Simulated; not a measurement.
# NaBiRb2Cl6, a composed functional: a self-consistent calculation at fixed positions

Program: an electronic-structure code (development build), plane waves with its own PAW datasets. The cell is a known structure type with other elements put in, then strained and with its atoms displaced. It was generated, and needn't be a real material.

## Input

Lengths are in Å, energies in eV and positions fractional. Keys for the starting density, mixing and convergence are left out.

```yaml
crystal:
  lattice:
    - [0.039756, 5.311253, 5.435015]
    - [5.258708, 0.143107, 5.331664]
    - [5.544562, 5.493756, -0.142747]
  atoms:
    - { symbol: Na, position: [0.993168, 0.980049, 0.021323] }
    - { symbol: Bi, position: [0.510815, 0.458968, 0.51617] }
    - { symbol: Rb, position: [0.240592, 0.252178, 0.250613] }
    - { symbol: Rb, position: [0.751032, 0.69734, 0.767098] }
    - { symbol: Cl, position: [0.730895, 0.294534, 0.239821] }
    - { symbol: Cl, position: [0.247767, 0.773032, 0.242228] }
    - { symbol: Cl, position: [0.24625, 0.762405, 0.741245] }
    - { symbol: Cl, position: [0.746425, 0.213431, 0.760684] }
    - { symbol: Cl, position: [0.248529, 0.268023, 0.766644] }
    - { symbol: Cl, position: [0.770029, 0.747128, 0.256565] }
kpoints:
  mp_grid: { grid: [3, 3, 3], shift: [0.5, 0.5, 0.5] }
magnetization:
  spin_polarized: false
scf:
  occupations: { method: cold, width: 0.0447 }
  lower_state_search: "off"
hamiltonian:
  pseudopotentials: { kind: paw }
  xc: { exchange: r2scan, correlation: pbe }
basis:
  ecutwfc: 500
```

## Result

- Free energy: -26972.6074 eV per cell, -2697.2607 eV per atom (its zero depends on the PAW datasets)
- Energy extrapolated to zero smearing: -26972.6074 eV per cell
- Valence electrons: 84
- k-points at the start of the run: 14
- Spin: not polarised

Electrons near each atom are the smooth valence density's integral over a sphere (radii in Å: Na 1.40, Bi 1.40, Rb 1.40, Cl 1.28). The spheres may overlap, only waves up to 11 Å⁻¹ are summed, and the values aren't ionic charges.

| Atom | Electrons |
|---|---|
| Na 1 | 8.36 |
| Bi 2 | 12.61 |
| Rb 3 | 7.44 |
| Rb 4 | 7.44 |
| Cl 5 | 6.31 |
| Cl 6 | 6.25 |
| Cl 7 | 6.25 |
| Cl 8 | 6.28 |
| Cl 9 | 6.28 |
| Cl 10 | 6.25 |

Long-wave Fourier components of the smooth valence density, as its integral over the cell times exp(-iG·r), in electrons:

| h k l | d, Å | Re | Im |
|---|---|---|---|
| 0 0 1 | 6.457 | -2.43 | 0.01 |
| 1 1 1 | 6.237 | -5.52 | -0.47 |
| 1 0 0 | 6.168 | -3.52 | 0.99 |
| 0 1 0 | 6.014 | -5.90 | -1.76 |
| 1 1 0 | 5.450 | 17.5 | 1.75 |
| 0 1 1 | 5.370 | 17.6 | 0.72 |
| 1 0 1 | 5.324 | 17.3 | -2.42 |
| 1 0 -1 | 3.915 | 18.2 | 2.53 |
| 1 1 2 | 3.901 | 17.9 | -2.94 |
| 0 1 -1 | 3.818 | 16.7 | 4.62 |
| 2 1 1 | 3.798 | 18.3 | 4.18 |
| 1 2 1 | 3.742 | 16.7 | 12.2 |
| 1 -1 0 | 3.671 | 17.4 | -7.06 |
| 1 1 -1 | 3.341 | -1.27 | -0.74 |

This state isn't known to be the ground state.
